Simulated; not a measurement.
# Ir2V6, r2SCANh: a self-consistent calculation at fixed positions

Program: an electronic-structure code (development build), plane waves with its own PAW datasets. The cell is a known structure type with other elements put in, at an estimated volume. It was generated, and needn't be a real material.

## Input

Lengths are in Å, energies in eV and positions fractional. Keys for the starting density, mixing and convergence are left out.

```yaml
crystal:
  lattice:
    - [4.901923, 0.0, 0.0]
    - [0.0, 4.901923, 0.0]
    - [0.0, 0.0, 4.901923]
  atoms:
    - { symbol: Ir, position: [0.0, 0.0, 0.0] }
    - { symbol: Ir, position: [0.5, 0.5, 0.5] }
    - { symbol: V, position: [0.25, 0.0, 0.5] }
    - { symbol: V, position: [0.5, 0.75, 0.0] }
    - { symbol: V, position: [0.75, 0.0, 0.5] }
    - { symbol: V, position: [0.5, 0.25, 0.0] }
    - { symbol: V, position: [0.0, 0.5, 0.75] }
    - { symbol: V, position: [0.0, 0.5, 0.25] }
kpoints:
  mp_grid: { grid: [2, 2, 2], shift: [0, 0, 0] }
magnetization:
  spin_polarized: false
scf:
  occupations: { method: fermi_dirac, width: 0.0426 }
hamiltonian:
  pseudopotentials: { kind: paw }
  xc: r2scanh
basis:
  ecutwfc: 500
```

## Result

The hybrid ran on the mesh above. Its free energy and density were then corrected to a 4×4×4 mesh, by adding the change that an r2SCAN run showed between the two meshes.

- Free energy: -41394.8018 eV per cell, -5174.3502 eV per atom (its zero depends on the PAW datasets)
- Valence electrons: 112
- k-points at the start of the run: 4
- Spin: not polarised

Electrons near each atom are the smooth valence density's integral over a sphere (radii in Å: Ir 1.40, V 1.40). The spheres may overlap, only waves up to 11 Å⁻¹ are summed, and the values aren't ionic charges.

| Atom | Electrons |
|---|---|
| Ir 1 | 16.11 |
| Ir 2 | 16.11 |
| V 3 | 12.29 |
| V 4 | 12.29 |
| V 5 | 12.29 |
| V 6 | 12.29 |
| V 7 | 12.29 |
| V 8 | 12.29 |

Long-wave Fourier components of the smooth valence density, as its integral over the cell times exp(-iG·r), in electrons:

| h k l | d, Å | Re | Im |
|---|---|---|---|
| 0 1 1 | 3.466 | 4.25 | 0.00 |
| 0 1 -1 | 3.466 | 4.25 | 0.00 |
| 1 0 1 | 3.466 | 4.25 | 0.00 |
| 1 0 -1 | 3.466 | 4.25 | 0.00 |
| 1 1 0 | 3.466 | 4.25 | 0.00 |
| 1 -1 0 | 3.466 | 4.25 | 0.00 |
| 0 0 2 | 2.451 | 29.9 | 0.00 |
| 0 2 0 | 2.451 | 29.9 | 0.00 |
| 2 0 0 | 2.451 | 29.9 | 0.00 |
| 0 1 2 | 2.192 | 24.8 | 0.00 |
| 0 1 -2 | 2.192 | 24.8 | 0.00 |
| 0 2 1 | 2.192 | -24.8 | 0.00 |
| 0 2 -1 | 2.192 | -24.8 | 0.00 |
| 1 0 2 | 2.192 | -24.8 | 0.00 |

This state isn't known to be the ground state.
